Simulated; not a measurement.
# MnV, LDA: a self-consistent calculation at fixed positions

Program: an electronic-structure code (development build), plane waves with its own PAW datasets. The cell is strained, with displaced atoms. It was generated, and needn't be a real material.

## Input

Lengths are in Å, energies in eV and positions fractional. Keys for the starting density, mixing and convergence are left out.

```yaml
crystal:
  lattice:
    - [2.969467, 0.050674, 0.064012]
    - [0.050674, 2.897551, 0.004605]
    - [0.064012, 0.004605, 2.796739]
  atoms:
    - { symbol: Mn, position: [0.036304, 0.012264, 0.117972] }
    - { symbol: V, position: [0.517986, 0.511075, 0.462808] }
kpoints:
  mp_grid: { grid: [6, 6, 6], shift: [0.0, 0.0, 0.0] }
magnetization:
  spin_polarized: false
scf:
  occupations: { method: tetrahedron }
  lower_state_search: "off"
hamiltonian:
  pseudopotentials: { kind: paw }
  xc: lda
basis:
  ecutwfc: 420
```

## Result

- Free energy: -6701.7863 eV per cell, -3350.8932 eV per atom (its zero depends on the PAW datasets)
- Valence electrons: 28
- k-points at the start of the run: 112
- Spin: not polarised

Electrons near each atom are the smooth valence density's integral over a sphere (radii in Å: Mn 1.40, V 1.40). The spheres may overlap, only waves up to 11 Å⁻¹ are summed, and the values aren't ionic charges.

| Atom | Electrons |
|---|---|
| Mn 1 | 15.25 |
| V 2 | 12.84 |

Long-wave Fourier components of the smooth valence density, as its integral over the cell times exp(-iG·r), in electrons:

| h k l | d, Å | Re | Im |
|---|---|---|---|
| 1 0 0 | 2.966 | 1.89 | -1.42 |
| 0 1 0 | 2.896 | 2.08 | -0.22 |
| 0 0 1 | 2.795 | -0.38 | -8.63 |
| 1 1 0 | 2.109 | 13.4 | -3.45 |
| 1 0 1 | 2.081 | 10.2 | -5.67 |
| 1 -1 0 | 2.037 | 13.2 | -1.39 |
| 0 1 1 | 2.013 | 10.7 | -4.53 |
| 0 1 -1 | 2.009 | 11.3 | 2.91 |
| 1 0 -1 | 1.990 | 11.7 | 1.72 |
| 1 1 1 | 1.711 | -1.50 | -5.59 |
| 1 -1 1 | 1.669 | -0.59 | -5.48 |
| 1 1 -1 | 1.657 | 1.36 | 4.28 |
| 1 -1 -1 | 1.624 | 0.71 | 4.35 |
| 2 0 0 | 1.483 | 8.01 | -3.01 |

This state isn't known to be the ground state.
